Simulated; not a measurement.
# O4C3H2Li2, r2SCAN: a self-consistent calculation at fixed positions

Program: an electronic-structure code (development build), plane waves with its own PAW datasets. The cell is a crystal's, with a point defect. It was generated, and needn't be a real material.

## Input

Lengths are in Å, energies in eV and positions fractional. Keys for the starting density, mixing and convergence are left out.

```yaml
crystal:
  lattice:
    - [3.422219, -0.022215, 0.01751]
    - [0.95954, 4.898595, 0.019238]
    - [0.478852, 1.697987, 7.488488]
  atoms:
    - { symbol: O, position: [0.898906, 0.812377, 0.718543] }
    - { symbol: O, position: [0.096083, 0.183654, 0.283308] }
    - { symbol: O, position: [0.595056, 0.26714, 0.649372] }
    - { symbol: O, position: [0.408174, 0.725505, 0.355639] }
    - { symbol: C, position: [0.796118, 0.057139, 0.753455] }
    - { symbol: C, position: [0.200028, 0.934358, 0.250552] }
    - { symbol: C, position: [0.909071, 0.109209, 0.93509] }
    - { symbol: H, position: [0.860354, 0.316779, 0.94699] }
    - { symbol: H, position: [0.139683, 0.676369, 0.051972] }
    - { symbol: Li, position: [0.450251, 0.682003, 0.62265] }
    - { symbol: Li, position: [0.548859, 0.321609, 0.375134] }
kpoints:
  mp_grid: { grid: [5, 4, 3], shift: [0.5, 0.0, 0.5] }
magnetization:
  spin_polarized: false
scf:
  occupations: { method: fermi_dirac }
  lower_state_search: "off"
hamiltonian:
  pseudopotentials: { kind: paw }
  xc: r2scan
basis:
  ecutwfc: 500
```

## Result

- Free energy: -3466.1835 eV per cell, -315.1076 eV per atom (its zero depends on the PAW datasets)
- Energy extrapolated to zero smearing: -3466.1193 eV per cell
- Valence electrons: 44
- k-points at the start of the run: 31
- Spin: not polarised

Electrons near each atom are the smooth valence density's integral over a sphere (radii in Å: O 0.95, C 1.06, H 0.66, Li 1.40). The spheres may overlap, only waves up to 11 Å⁻¹ are summed, and the values aren't ionic charges.

| Atom | Electrons |
|---|---|
| O 1 | 5.95 |
| O 2 | 5.88 |
| O 3 | 5.96 |
| O 4 | 5.90 |
| C 5 | 5.32 |
| C 6 | 4.82 |
| C 7 | 3.78 |
| H 8 | 0.91 |
| H 9 | 0.42 |
| Li 10 | 3.21 |
| Li 11 | 3.20 |

Long-wave Fourier components of the smooth valence density, as its integral over the cell times exp(-iG·r), in electrons:

| h k l | d, Å | Re | Im |
|---|---|---|---|
| 0 0 1 | 7.481 | -7.82 | 1.68 |
| 0 1 0 | 4.780 | 8.19 | -1.85 |
| 0 1 1 | 4.513 | 2.43 | -0.80 |
| 0 0 2 | 3.740 | -13.8 | 2.25 |
| 0 1 -1 | 3.671 | 3.49 | -2.72 |
| 1 0 0 | 3.362 | 0.47 | 1.69 |
| 0 1 2 | 3.331 | -6.39 | 0.33 |
| 1 0 1 | 3.094 | -5.01 | 1.95 |
| 1 0 -1 | 3.040 | 21.1 | 0.57 |
| 1 1 0 | 3.010 | 11.9 | -0.05 |
| 1 1 1 | 2.964 | -17.0 | 0.40 |
| 0 1 -2 | 2.669 | -5.04 | -1.83 |
| 1 1 -1 | 2.647 | 10.8 | -0.49 |
| 1 1 2 | 2.557 | 6.58 | 1.12 |

This state isn't known to be the ground state.
